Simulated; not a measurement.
# Zn2AgAs2O8, r2SCAN: a self-consistent calculation at fixed positions

Program: an electronic-structure code (development build), plane waves with its own PAW datasets. The cell is a slab in vacuum. It was generated, and needn't be a real material.

## Input

Lengths are in Å, energies in eV and positions fractional. Keys for the starting density, mixing and convergence are left out.

```yaml
crystal:
  lattice:
    - [5.516299, 0.0, 0.0]
    - [-2.028675, 4.856627, 0.0]
    - [0.0, 0.0, 21.75937749]
  atoms:
    - { symbol: Zn, position: [0.560002, 0.15039, 0.40856013] }
    - { symbol: Zn, position: [0.856958, 0.706874, 0.59916032] }
    - { symbol: Ag, position: [0.270051, 0.449119, 0.48667205] }
    - { symbol: As, position: [0.001504, 0.873484, 0.42816745] }
    - { symbol: As, position: [0.515366, 0.054853, 0.56341201] }
    - { symbol: O, position: [0.939396, 0.11232, 0.44618207] }
    - { symbol: O, position: [0.549485, 0.749151, 0.54838062] }
    - { symbol: O, position: [0.234633, 0.902811, 0.39063618] }
    - { symbol: O, position: [0.249394, 0.986882, 0.60936383] }
    - { symbol: O, position: [0.709598, 0.661189, 0.39187287] }
    - { symbol: O, position: [0.762578, 0.277504, 0.60288305] }
    - { symbol: O, position: [0.056373, 0.695377, 0.4878649] }
    - { symbol: O, position: [0.486886, 0.20652, 0.49716912] }
kpoints:
  mp_grid: { grid: [4, 4, 1], shift: [0.5, 0.5, 0.0] }
magnetization:
  spin_polarized: false
scf:
  occupations: { method: methfessel_paxton, width: 0.0194 }
  lower_state_search: "off"
hamiltonian:
  pseudopotentials: { kind: paw }
  xc: r2scan
efield:
  axis: 3
  dipole_correction: true
basis:
  ecutwfc: 500
```

## Result

- Free energy: -28522.4797 eV per cell, -2194.0369 eV per atom (its zero depends on the PAW datasets)
- Energy extrapolated to zero smearing: -28522.4798 eV per cell
- Valence electrons: 121
- k-points at the start of the run: 8
- Spin: not polarised

Electrons near each atom are the smooth valence density's integral over a sphere (radii in Å: Zn 1.40, Ag 1.40, As 1.40, O 0.95). The spheres may overlap, only waves up to 11 Å⁻¹ are summed, and the values aren't ionic charges.

| Atom | Electrons |
|---|---|
| Zn 1 | 11.35 |
| Zn 2 | 10.89 |
| Ag 3 | 18.10 |
| As 4 | 18.61 |
| As 5 | 16.79 |
| O 6 | 6.10 |
| O 7 | 5.76 |
| O 8 | 6.17 |
| O 9 | 5.74 |
| O 10 | 5.65 |
| O 11 | 5.79 |
| O 12 | 5.80 |
| O 13 | 5.86 |

Long-wave Fourier components of the smooth valence density, as its integral over the cell times exp(-iG·r), in electrons:

| h k l | d, Å | Re | Im |
|---|---|---|---|
| 0 0 1 | 21.759 | -107 | -2.74 |
| 0 0 2 | 10.880 | 71.6 | 5.15 |
| 0 0 3 | 7.253 | -27.7 | -7.01 |
| 0 0 4 | 5.440 | -9.01 | 8.14 |
| 1 0 0 | 5.090 | -5.90 | -2.16 |
| 1 0 1 | 4.956 | 1.52 | 0.21 |
| 1 0 -1 | 4.956 | 9.97 | 8.06 |
| 0 1 0 | 4.857 | 18.0 | 5.85 |
| 0 1 1 | 4.740 | -13.4 | -6.00 |
| 0 1 -1 | 4.740 | -14.7 | -1.92 |
| 1 0 2 | 4.610 | 2.10 | -0.59 |
| 1 0 -2 | 4.610 | -12.7 | -18.1 |
| 1 -1 0 | 4.481 | -2.74 | -22.5 |
| 0 1 2 | 4.435 | 3.45 | 2.39 |

This state isn't known to be the ground state.
